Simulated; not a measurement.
# F10Na2V4, PBE +U: a self-consistent calculation at fixed positions

Program: an electronic-structure code (development build), plane waves with its own PAW datasets. The cell is a slab in vacuum. It was generated, and needn't be a real material.

## Input

Lengths are in Å, energies in eV and positions fractional. Keys for the starting density, mixing and convergence are left out.

```yaml
crystal:
  lattice:
    - [6.202241, 0.0, 0.0]
    - [0.758075, 11.939233, 0.0]
    - [0.0, 0.0, 19.3795684]
  atoms:
    - { symbol: F, position: [0.710778, 0.239119, 0.54013231] }
    - { symbol: F, position: [0.919021, 0.749248, 0.46524549] }
    - { symbol: F, position: [0.725071, 0.915927, 0.54308456] }
    - { symbol: F, position: [0.730837, 0.566561, 0.54190385] }
    - { symbol: F, position: [0.891965, 0.419863, 0.45992794] }
    - { symbol: F, position: [0.897529, 0.069008, 0.46101439] }
    - { symbol: Na, position: [0.319801, 0.749007, 0.43860626] }
    - { symbol: Na, position: [0.29893, 0.237064, 0.56139374] }
    - { symbol: V, position: [0.78893, 0.091852, 0.55824422], spin: 2.0 }
    - { symbol: V, position: [0.786069, 0.386767, 0.55745417], spin: -2.0 }
    - { symbol: V, position: [0.831549, 0.598272, 0.44433875], spin: 2.0 }
    - { symbol: V, position: [0.835386, 0.898406, 0.44572159], spin: -2.0 }
    - { symbol: F, position: [0.38329, 0.11348, 0.45721767] }
    - { symbol: F, position: [0.379483, 0.383259, 0.45573474] }
    - { symbol: F, position: [0.2454, 0.601424, 0.54844972] }
    - { symbol: F, position: [0.247502, 0.877206, 0.5481475] }
kpoints:
  mp_grid: { grid: [3, 2, 1], shift: [0.5, 0.5, 0.0] }
magnetization:
  spin_polarized: true
scf:
  occupations: { method: cold, width: 0.1018 }
hamiltonian:
  pseudopotentials: { kind: paw }
  xc: pbe
  hubbard:
    sites: [{ species: V, l: d, u_eff: 1.61 }]
    projectors: all-electron-ortho-atomic
efield:
  axis: 3
  dipole_correction: true
basis:
  ecutwfc: 420
```

## Result

- Free energy: -22695.2908 eV per cell, -1418.4557 eV per atom (its zero depends on the PAW datasets)
- Energy extrapolated to zero smearing: -22695.2842 eV per cell
- Valence electrons: 140
- k-points at the start of the run: 3
- Spin: collinear
- Total spin moment of the cell: about -0.2 μB

Electrons near each atom are the smooth valence density's integral over a sphere (radii in Å: F 0.96, Na 1.40, V 1.40). The spheres may overlap, only waves up to 11 Å⁻¹ are summed, and the values aren't ionic charges. The spin moments are the program's own, from other spheres that don't overlap.

| Atom | Electrons | Spin moment, μB |
|---|---|---|
| F 1 | 6.79 | 0.00 |
| F 2 | 6.76 | 0.01 |
| F 3 | 6.66 | -0.01 |
| F 4 | 6.66 | 0.01 |
| F 5 | 6.66 | 0.00 |
| F 6 | 6.67 | 0.01 |
| Na 7 | 8.11 | 0.01 |
| Na 8 | 8.12 | 0.00 |
| V 9 | 12.09 | 1.92 |
| V 10 | 11.93 | -1.98 |
| V 11 | 11.84 | 2.11 |
| V 12 | 12.05 | -1.94 |
| F 13 | 6.56 | -0.02 |
| F 14 | 6.53 | -0.12 |
| F 15 | 6.53 | -0.16 |
| F 16 | 6.55 | -0.11 |

Long-wave Fourier components of the smooth valence density, as its integral over the cell times exp(-iG·r), in electrons:

| h k l | d, Å | Re | Im |
|---|---|---|---|
| 0 0 1 | 19.380 | -132 | 1.32 |
| 0 1 0 | 11.939 | 1.26 | -0.39 |
| 0 1 1 | 10.165 | 9.19 | 1.02 |
| 0 1 -1 | 10.165 | -11.6 | -0.35 |
| 0 0 2 | 9.690 | 109 | -2.23 |
| 0 1 2 | 7.524 | -17.6 | -1.39 |
| 0 1 -2 | 7.524 | 19.6 | 0.98 |
| 0 0 3 | 6.460 | -76.3 | 2.45 |
| 1 0 0 | 6.190 | 13.6 | 34.1 |
| 0 2 0 | 5.970 | 3.45 | 0.34 |
| 1 0 1 | 5.896 | -14.7 | -35.6 |
| 1 0 -1 | 5.896 | -11.2 | -29.0 |
| 0 2 1 | 5.705 | -3.18 | -0.36 |
| 0 2 -1 | 5.705 | -3.75 | -0.38 |

A later search on this cell and these settings reached a state 2.4 meV per atom lower, so the state above isn't the ground state.
